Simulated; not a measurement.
# Nb2N2, PBE: a self-consistent calculation at fixed positions

Program: an electronic-structure code (development build), plane waves with its own PAW datasets. The cell is strained, with displaced atoms. It was generated, and needn't be a real material.

## Input

Lengths are in Å, energies in eV and positions fractional. Keys for the starting density, mixing and convergence are left out.

```yaml
crystal:
  lattice:
    - [-2.248754, -0.07924, 2.115739]
    - [2.273537, 0.036953, 2.140522]
    - [0.116194, 4.369273, -0.042287]
  atoms:
    - { symbol: Nb, position: [0.059184, 0.991668, 0.503979], spin: 1, spin_axis: [-0.5122, 0.36307, -0.77835] }
    - { symbol: Nb, position: [0.509243, 0.499699, 0.027023], spin: 1, spin_axis: [0.17723, 0.30212, -0.93665] }
    - { symbol: "N", position: [0.962084, 0.991493, 0.022261] }
    - { symbol: "N", position: [0.497407, 0.523353, 0.500926] }
kpoints:
  mp_grid: { grid: [6, 6, 4], shift: [0.0, 0.0, 0.5] }
magnetization:
  noncollinear: true
  spin_orbit: false
scf:
  occupations: { method: fermi_dirac, width: 0.0245 }
hamiltonian:
  pseudopotentials: { kind: paw }
  xc: pbe
basis:
  ecutwfc: 420
```

## Result

- Free energy: -9875.8439 eV per cell, -2468.9610 eV per atom (its zero depends on the PAW datasets)
- Energy extrapolated to zero smearing: -9875.8411 eV per cell
- Valence electrons: 36
- k-points at the start of the run: 72
- Spin: spinor wavefunctions, with every site's spin moment under 0.01 μB

Electrons near each atom are the smooth valence density's integral over a sphere (radii in Å: Nb 1.40, N 1.02). The spheres may overlap, only waves up to 11 Å⁻¹ are summed, and the values aren't ionic charges.

| Atom | Electrons |
|---|---|
| Nb 1 | 11.92 |
| Nb 2 | 11.92 |
| N 3 | 5.13 |
| N 4 | 5.16 |

Long-wave Fourier components of the smooth valence density, as its integral over the cell times exp(-iG·r), in electrons:

| h k l | d, Å | Re | Im |
|---|---|---|---|
| 0 0 1 | 4.364 | -0.17 | -1.91 |
| 0 1 0 | 3.116 | 0.04 | 1.08 |
| 1 0 0 | 3.079 | -0.58 | -1.39 |
| 1 0 -1 | 2.578 | -5.18 | 2.51 |
| 0 1 1 | 2.562 | -5.26 | 0.08 |
| 0 1 -1 | 2.511 | -5.06 | -1.21 |
| 1 0 1 | 2.458 | -4.36 | 3.59 |
| 1 -1 0 | 2.259 | 13.9 | -1.33 |
| 0 0 2 | 2.182 | 13.2 | -2.35 |
| 1 1 0 | 2.128 | 12.6 | -1.17 |
| 1 -1 -1 | 2.050 | 0.20 | 2.33 |
| 1 -1 1 | 1.964 | 0.27 | 0.47 |
| 1 1 -1 | 1.928 | -0.05 | 2.47 |
| 1 1 1 | 1.898 | 0.07 | 0.90 |

This state isn't known to be the ground state.
